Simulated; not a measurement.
# C3Cl6, r2SCAN: a self-consistent calculation at fixed positions

Program: an electronic-structure code (development build), plane waves with its own PAW datasets. The system is an isolated atom, molecule or cluster in a periodic box.

## Input

Lengths are in Å, energies in eV and positions fractional. Keys for the starting density, mixing and convergence are left out.

```yaml
crystal:
  lattice:
    - [12.477797, 0.0, 0.0]
    - [0.0, 13.268953, 0.0]
    - [0.0, 0.0, 13.307569]
  atoms:
    - { symbol: C, position: [0.5947895, 0.548010585, 0.415922886], spin: 2.0 }
    - { symbol: C, position: [0.508090325, 0.538759911, 0.492344629] }
    - { symbol: C, position: [0.511141322, 0.465717999, 0.568220403] }
    - { symbol: Cl, position: [0.613415028, 0.442082599, 0.338844987] }
    - { symbol: Cl, position: [0.478993807, 0.660981082, 0.543597109] }
    - { symbol: Cl, position: [0.380560265, 0.516267489, 0.413193488] }
    - { symbol: Cl, position: [0.388853626, 0.451266157, 0.642606441] }
    - { symbol: Cl, position: [0.533482887, 0.339018918, 0.51882243] }
    - { symbol: Cl, position: [0.619439735, 0.487921828, 0.661155013] }
kpoints:
  mp_grid: { grid: [1, 1, 1], shift: [0.0, 0.0, 0.0] }
magnetization:
  spin_polarized: true
scf:
  occupations: { method: fermi_dirac }
hamiltonian:
  pseudopotentials: { kind: paw }
  xc: r2scan
basis:
  ecutwfc: 500
```

## Result

- Free energy: -7253.1454 eV per cell, -805.9050 eV per atom (its zero depends on the PAW datasets)
- Energy extrapolated to zero smearing: -7253.1453 eV per cell
- Valence electrons: 54
- k-points at the start of the run: 1
- Spin: collinear
- Total spin moment of the cell: about 0.0 μB

Electrons near each atom are the smooth valence density's integral over a sphere (radii in Å: C 1.06, Cl 1.28). The spheres may overlap, only waves up to 11 Å⁻¹ are summed, and the values aren't ionic charges. The spin moments are the program's own, from other spheres that don't overlap.

| Atom | Electrons | Spin moment, μB |
|---|---|---|
| C 1 | 3.79 | 0.01 |
| C 2 | 4.51 | 0.00 |
| C 3 | 4.28 | 0.01 |
| Cl 4 | 6.31 | 0.01 |
| Cl 5 | 6.32 | 0.01 |
| Cl 6 | 6.20 | -0.05 |
| Cl 7 | 6.29 | 0.01 |
| Cl 8 | 6.31 | 0.00 |
| Cl 9 | 6.25 | 0.00 |

Long-wave Fourier components of the smooth valence density, as its integral over the cell times exp(-iG·r), in electrons:

| h k l | d, Å | Re | Im |
|---|---|---|---|
| 0 0 1 | 13.308 | -41.0 | 3.87 |
| 0 1 0 | 13.269 | -44.5 | -2.95 |
| 1 0 0 | 12.478 | -44.1 | 3.18 |
| 0 1 1 | 9.396 | 33.3 | -1.55 |
| 0 1 -1 | 9.396 | 32.3 | 3.87 |
| 1 0 1 | 9.102 | 36.2 | -4.53 |
| 1 0 -1 | 9.102 | 32.5 | 2.66 |
| 1 1 0 | 9.090 | 37.8 | -0.66 |
| 1 -1 0 | 9.090 | 33.4 | -4.65 |
| 1 1 1 | 7.506 | -30.3 | 0.88 |
| 1 1 -1 | 7.506 | -27.0 | -1.19 |
| 1 -1 1 | 7.506 | -26.2 | 5.18 |
| 1 -1 -1 | 7.506 | -24.1 | -2.59 |
| 0 0 2 | 6.654 | 14.6 | -4.33 |

This state isn't known to be the ground state.
